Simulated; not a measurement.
# Pd4Br2Ca4, r2SCAN: a self-consistent calculation at fixed positions

Program: an electronic-structure code (development build), plane waves with its own PAW datasets. The cell is a known structure type with other elements put in, at an estimated volume. It was generated, and needn't be a real material.

## Input

Lengths are in Å, energies in eV and positions fractional. Keys for the starting density, mixing and convergence are left out.

```yaml
crystal:
  lattice:
    - [-5.262837, 0.0, 2.923198]
    - [0.0, 0.0, 5.846397]
    - [0.0, 8.052762, 2.923198]
  atoms:
    - { symbol: Pd, position: [0.82116, 0.56043, 0.25272] }
    - { symbol: Pd, position: [0.17884, 0.63431, 0.74728] }
    - { symbol: Pd, position: [0.67884, 0.63159, 0.75272] }
    - { symbol: Pd, position: [0.32116, 0.06315, 0.24728] }
    - { symbol: Br, position: [0.0, 0.3574, 0.0] }
    - { symbol: Br, position: [0.5, 0.6074, 0.5] }
    - { symbol: Ca, position: [0.83136, 0.97979, 0.40606] }
    - { symbol: Ca, position: [0.16864, 0.21721, 0.59394] }
    - { symbol: Ca, position: [0.66864, 0.06115, 0.90606] }
    - { symbol: Ca, position: [0.33136, 0.63585, 0.09394] }
kpoints:
  mp_grid: { grid: [4, 4, 3], shift: [0.5, 0.0, 0.5] }
magnetization:
  spin_polarized: false
scf:
  occupations: { method: methfessel_paxton, width: 0.011 }
  lower_state_search: "off"
hamiltonian:
  pseudopotentials: { kind: paw }
  xc: r2scan
basis:
  ecutwfc: 500
```

## Result

- Free energy: -40820.6231 eV per cell, -4082.0623 eV per atom (its zero depends on the PAW datasets)
- Energy extrapolated to zero smearing: -40820.6230 eV per cell
- Valence electrons: 126
- k-points at the start of the run: 16
- Spin: not polarised

Electrons near each atom are the smooth valence density's integral over a sphere (radii in Å: Pd 1.40, Br 1.40, Ca 1.40). The spheres may overlap, only waves up to 11 Å⁻¹ are summed, and the values aren't ionic charges.

| Atom | Electrons |
|---|---|
| Pd 1 | 17.26 |
| Pd 2 | 17.26 |
| Pd 3 | 17.26 |
| Pd 4 | 17.26 |
| Br 5 | 6.19 |
| Br 6 | 6.19 |
| Ca 7 | 8.33 |
| Ca 8 | 8.33 |
| Ca 9 | 8.33 |
| Ca 10 | 8.33 |

Long-wave Fourier components of the smooth valence density, as its integral over the cell times exp(-iG·r), in electrons:

| h k l | d, Å | Re | Im |
|---|---|---|---|
| 0 1 0 | 4.872 | -16.3 | 18.1 |
| 1 1 0 | 4.872 | -18.1 | -16.3 |
| 1 1 1 | 4.872 | -16.3 | 18.1 |
| 0 1 1 | 4.872 | -18.1 | -16.3 |
| 1 0 1 | 4.405 | -3.06 | 0.00 |
| 1 0 -1 | 4.405 | -3.06 | 0.00 |
| 0 0 2 | 4.026 | -37.6 | 0.00 |
| 1 1 -1 | 3.702 | 16.1 | -8.37 |
| 0 1 2 | 3.702 | 16.1 | -8.37 |
| 0 1 -1 | 3.702 | 8.37 | 16.1 |
| 1 1 2 | 3.702 | 8.37 | 16.1 |
| 1 0 -2 | 3.198 | 20.3 | 0.00 |
| 1 0 2 | 3.198 | -20.3 | 0.00 |
| 1 -1 0 | 2.957 | 1.45 | -4.69 |

This state isn't known to be the ground state.
